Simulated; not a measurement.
# Si10Ni10Sr15, a composed functional: a self-consistent calculation at fixed positions

Program: an electronic-structure code (development build), plane waves with its own PAW datasets. The cell is a slab in vacuum. It was generated, and needn't be a real material.

## Input

Lengths are in Å, energies in eV and positions fractional. Keys for the starting density, mixing and convergence are left out.

```yaml
crystal:
  lattice:
    - [4.752367, 0.0, 0.0]
    - [-2.071511, -9.676301, 0.0]
    - [0.0, 0.0, 35.99879042]
  atoms:
    - { symbol: Si, position: [0.352495, 0.747021, 0.29312823] }
    - { symbol: Si, position: [0.359595, 0.824852, 0.39834868] }
    - { symbol: Si, position: [0.376972, 0.895235, 0.51931368] }
    - { symbol: Si, position: [0.513006, 0.971075, 0.62911271] }
    - { symbol: Si, position: [0.51889, 0.036309, 0.73363796] }
    - { symbol: Si, position: [0.616341, 0.307953, 0.26729467] }
    - { symbol: Si, position: [0.692888, 0.363337, 0.37083142] }
    - { symbol: Si, position: [0.715237, 0.427983, 0.4789646] }
    - { symbol: Si, position: [0.701582, 0.499823, 0.58590289] }
    - { symbol: Si, position: [0.79895, 0.564278, 0.70784009] }
    - { symbol: Ni, position: [0.439592, 0.899124, 0.23611905] }
    - { symbol: Ni, position: [0.470498, 0.947586, 0.34291923] }
    - { symbol: Ni, position: [0.486182, 0.00956, 0.45307518] }
    - { symbol: Ni, position: [0.514712, 0.059012, 0.56048677] }
    - { symbol: Ni, position: [0.582185, 0.12489, 0.66829019] }
    - { symbol: Ni, position: [0.55572, 0.196222, 0.32917573] }
    - { symbol: Ni, position: [0.599287, 0.272838, 0.43739037] }
    - { symbol: Ni, position: [0.667129, 0.317031, 0.54208787] }
    - { symbol: Ni, position: [0.671567, 0.381706, 0.65465919] }
    - { symbol: Ni, position: [0.766968, 0.476869, 0.76388096] }
    - { symbol: Sr, position: [0.016429, 0.061612, 0.28541424] }
    - { symbol: Sr, position: [0.032354, 0.081164, 0.38645415] }
    - { symbol: Sr, position: [0.0317, 0.151881, 0.49991776] }
    - { symbol: Sr, position: [0.120762, 0.218685, 0.60244584] }
    - { symbol: Sr, position: [0.10845, 0.292156, 0.72019939] }
    - { symbol: Sr, position: [0.214048, 0.430114, 0.31270417] }
    - { symbol: Sr, position: [0.219562, 0.482859, 0.42875074] }
    - { symbol: Sr, position: [0.234179, 0.534851, 0.53281743] }
    - { symbol: Sr, position: [0.315952, 0.590816, 0.64558117] }
    - { symbol: Sr, position: [0.349555, 0.688174, 0.75597765] }
    - { symbol: Sr, position: [0.785513, 0.634321, 0.24489524] }
    - { symbol: Sr, position: [0.860574, 0.689959, 0.35891206] }
    - { symbol: Sr, position: [0.899009, 0.784043, 0.46411079] }
    - { symbol: Sr, position: [0.936652, 0.82741, 0.5782246] }
    - { symbol: Sr, position: [0.903108, 0.903031, 0.68739515] }
kpoints:
  mp_grid: { grid: [4, 2, 1], shift: [0.5, 0.0, 0.0] }
magnetization:
  spin_polarized: false
scf:
  occupations: { method: fermi_dirac }
  lower_state_search: "off"
hamiltonian:
  pseudopotentials: { kind: paw }
  xc: { exchange: { b88: 0.14, rpbe: 0.86 }, correlation: vwn5 }
efield:
  axis: 3
  dipole_correction: true
basis:
  ecutwfc: 420
```

## Result

- Free energy: -119229.6823 eV per cell, -3406.5624 eV per atom (its zero depends on the PAW datasets)
- Energy extrapolated to zero smearing: -119229.1721 eV per cell
- Valence electrons: 370
- k-points at the start of the run: 4
- Spin: not polarised

Electrons near each atom are the smooth valence density's integral over a sphere (radii in Å: Si 1.40, Ni 1.38, Sr 1.40). The spheres may overlap, only waves up to 11 Å⁻¹ are summed, and the values aren't ionic charges.

| Atom | Electrons |
|---|---|
| Si 1 | 3.18 |
| Si 2 | 3.29 |
| Si 3 | 3.37 |
| Si 4 | 3.53 |
| Si 5 | 3.05 |
| Si 6 | 3.09 |
| Si 7 | 3.32 |
| Si 8 | 3.50 |
| Si 9 | 3.27 |
| Si 10 | 3.37 |
| Ni 11 | 17.19 |
| Ni 12 | 17.52 |
| Ni 13 | 17.38 |
| Ni 14 | 17.61 |
| Ni 15 | 17.74 |
| Ni 16 | 17.67 |
| Ni 17 | 17.64 |
| Ni 18 | 17.55 |
| Ni 19 | 17.39 |
| Ni 20 | 17.46 |
| Sr 21 | 8.01 |
| Sr 22 | 8.03 |
| Sr 23 | 8.04 |
| Sr 24 | 8.01 |
| Sr 25 | 7.99 |
| Sr 26 | 8.11 |
| Sr 27 | 8.11 |
| Sr 28 | 8.10 |
| Sr 29 | 8.07 |
| Sr 30 | 8.03 |
| Sr 31 | 8.01 |
| Sr 32 | 8.10 |
| Sr 33 | 8.07 |
| Sr 34 | 8.08 |
| Sr 35 | 8.10 |

Long-wave Fourier components of the smooth valence density, as its integral over the cell times exp(-iG·r), in electrons:

| h k l | d, Å | Re | Im |
|---|---|---|---|
| 0 0 1 | 35.999 | -211 | -1.50 |
| 0 0 2 | 17.999 | -28.4 | 2.22 |
| 0 0 3 | 12.000 | 55.2 | -0.34 |
| 0 1 0 | 9.676 | 28.6 | -50.7 |
| 0 1 1 | 9.345 | -8.18 | 5.43 |
| 0 1 -1 | 9.345 | -47.1 | 92.4 |
| 0 0 4 | 9.000 | 25.7 | -2.78 |
| 0 1 2 | 8.523 | 4.98 | -12.7 |
| 0 1 -2 | 8.523 | 21.9 | -36.4 |
| 0 1 3 | 7.532 | 6.64 | 5.33 |
| 0 1 -3 | 7.532 | 16.2 | -37.9 |
| 0 0 5 | 7.200 | -22.3 | 2.73 |
| 0 1 4 | 6.590 | -15.7 | 18.0 |
| 0 1 -4 | 6.590 | -10.6 | 15.4 |

This state isn't known to be the ground state.
